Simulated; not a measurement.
# C10Lu2, r2SCAN: a self-consistent calculation at fixed positions

Program: an electronic-structure code (development build), plane waves with its own PAW datasets. The cell is a known structure type with other elements put in, then strained and with its atoms displaced. It was generated, and needn't be a real material.

## Input

Lengths are in Å, energies in eV and positions fractional. Keys for the starting density, mixing and convergence are left out.

```yaml
crystal:
  lattice:
    - [4.605517, 0.024, 0.020071]
    - [-2.281974, 4.090666, 0.05495]
    - [0.033152, 0.123945, 7.050768]
  atoms:
    - { symbol: C, position: [0.312945, 0.669069, 0.656752] }
    - { symbol: C, position: [0.665267, 0.38023, 0.146531] }
    - { symbol: C, position: [0.157152, 0.848779, 0.947356] }
    - { symbol: C, position: [0.336811, 0.149303, 0.45272] }
    - { symbol: C, position: [0.144061, 0.340429, 0.972894] }
    - { symbol: C, position: [0.855441, 0.211566, 0.472776] }
    - { symbol: C, position: [0.683151, 0.845798, 0.941194] }
    - { symbol: C, position: [0.814889, 0.641597, 0.461121] }
    - { symbol: C, position: [0.003454, 0.031319, 0.179442] }
    - { symbol: C, position: [0.97475, 0.97276, 0.689215] }
    - { symbol: Lu, position: [0.351804, 0.647942, 0.242566] }
    - { symbol: Lu, position: [0.65599, 0.348873, 0.741087] }
kpoints:
  mp_grid: { grid: [5, 5, 3], shift: [0.5, 0.0, 0.5] }
magnetization:
  spin_polarized: false
scf:
  occupations: { method: fermi_dirac }
  lower_state_search: "off"
hamiltonian:
  pseudopotentials: { kind: paw }
  xc: r2scan
basis:
  ecutwfc: 500
```

## Result

- Free energy: -31967.3801 eV per cell, -2663.9483 eV per atom (its zero depends on the PAW datasets)
- Energy extrapolated to zero smearing: -31967.2797 eV per cell
- Valence electrons: 90
- k-points at the start of the run: 38
- Spin: not polarised

Electrons near each atom are the smooth valence density's integral over a sphere (radii in Å: C 1.06, Lu 1.40). The spheres may overlap, only waves up to 11 Å⁻¹ are summed, and the values aren't ionic charges.

| Atom | Electrons |
|---|---|
| C 1 | 3.13 |
| C 2 | 3.16 |
| C 3 | 3.25 |
| C 4 | 3.23 |
| C 5 | 3.33 |
| C 6 | 3.29 |
| C 7 | 3.28 |
| C 8 | 3.31 |
| C 9 | 3.27 |
| C 10 | 3.25 |
| Lu 11 | 22.93 |
| Lu 12 | 23.02 |

Long-wave Fourier components of the smooth valence density, as its integral over the cell times exp(-iG·r), in electrons:

| h k l | d, Å | Re | Im |
|---|---|---|---|
| 0 0 1 | 7.048 | -0.01 | 0.74 |
| 0 1 0 | 4.101 | -19.1 | -0.39 |
| 1 0 0 | 4.033 | -16.2 | 1.23 |
| 1 -1 0 | 3.998 | -7.25 | -0.09 |
| 0 1 1 | 3.597 | 25.2 | 4.75 |
| 1 0 1 | 3.537 | -26.1 | -2.01 |
| 0 0 2 | 3.524 | -29.0 | -4.84 |
| 0 1 -1 | 3.494 | -23.6 | 1.79 |
| 1 -1 -1 | 3.491 | -29.2 | 6.17 |
| 1 -1 1 | 3.465 | 31.9 | 2.05 |
| 1 0 -1 | 3.465 | 27.0 | -4.36 |
| 0 1 2 | 2.718 | 17.3 | 1.80 |
| 1 0 2 | 2.686 | 18.9 | 1.35 |
| 1 -1 -2 | 2.655 | 8.75 | -1.34 |

This state isn't known to be the ground state.
